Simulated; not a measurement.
# Ni2, r2SCAN +U: a self-consistent calculation at fixed positions

Program: an electronic-structure code (development build), plane waves with its own PAW datasets. The system is an isolated atom, molecule or cluster in a periodic box.

## Input

Lengths are in Å, energies in eV and positions fractional. Keys for the starting density, mixing and convergence are left out.

```yaml
crystal:
  lattice:
    - [11.03602, 0.0, 0.0]
    - [0.0, 10.051473, 0.0]
    - [0.0, 0.0, 12.906424]
  atoms:
    - { symbol: Ni, position: [0.420485, 0.866514, 0.924697] }
    - { symbol: Ni, position: [0.211751, 0.977343, 0.811306] }
kpoints:
  mp_grid: { grid: [1, 1, 1], shift: [0.0, 0.0, 0.0] }
magnetization:
  spin_polarized: false
scf:
  occupations: { method: fermi_dirac }
  lower_state_search: "off"
hamiltonian:
  pseudopotentials: { kind: paw }
  xc: r2scan
  hubbard: { projectors: atomic, sites: [{ species: Ni, l: d, u_eff: 4.9 }] }
basis:
  ecutwfc: 500
```

## Result

- Free energy: -11677.6921 eV per cell, -5838.8461 eV per atom (its zero depends on the PAW datasets)
- Energy extrapolated to zero smearing: -11677.5697 eV per cell
- Valence electrons: 36
- k-points at the start of the run: 1
- Spin: not polarised

Electrons near each atom are the smooth valence density's integral over a sphere (radii in Å: Ni 1.38). The spheres may overlap, only waves up to 11 Å⁻¹ are summed, and the values aren't ionic charges.

| Atom | Electrons |
|---|---|
| Ni 1 | 16.88 |
| Ni 2 | 16.88 |

Eigenvalues of the Hubbard occupation matrices (for one spin):

- Ni 1 3d: 0.54 0.99 0.99 0.99 0.99
- Ni 2 3d: 0.54 0.99 0.99 0.99 0.99

Long-wave Fourier components of the smooth valence density, as its integral over the cell times exp(-iG·r), in electrons:

| h k l | d, Å | Re | Im |
|---|---|---|---|
| 0 0 1 | 12.906 | 22.4 | 24.5 |
| 1 0 0 | 11.036 | -11.3 | -25.6 |
| 0 1 0 | 10.052 | 29.0 | 15.5 |
| 1 0 1 | 8.388 | 7.46 | -17.0 |
| 1 0 -1 | 8.388 | -31.2 | -10.5 |
| 0 1 1 | 7.930 | 8.51 | 33.2 |
| 0 1 -1 | 7.930 | 24.8 | -8.73 |
| 1 1 0 | 7.431 | 2.44 | -32.4 |
| 1 -1 0 | 7.431 | -14.6 | -11.4 |
| 0 0 2 | 6.453 | -2.24 | 25.4 |
| 1 1 1 | 6.440 | 20.8 | -16.4 |
| 1 1 -1 | 6.440 | -22.9 | -24.4 |
| 1 -1 1 | 6.440 | -0.56 | -7.35 |
| 1 -1 -1 | 6.440 | -26.5 | 4.39 |

This state isn't known to be the ground state.
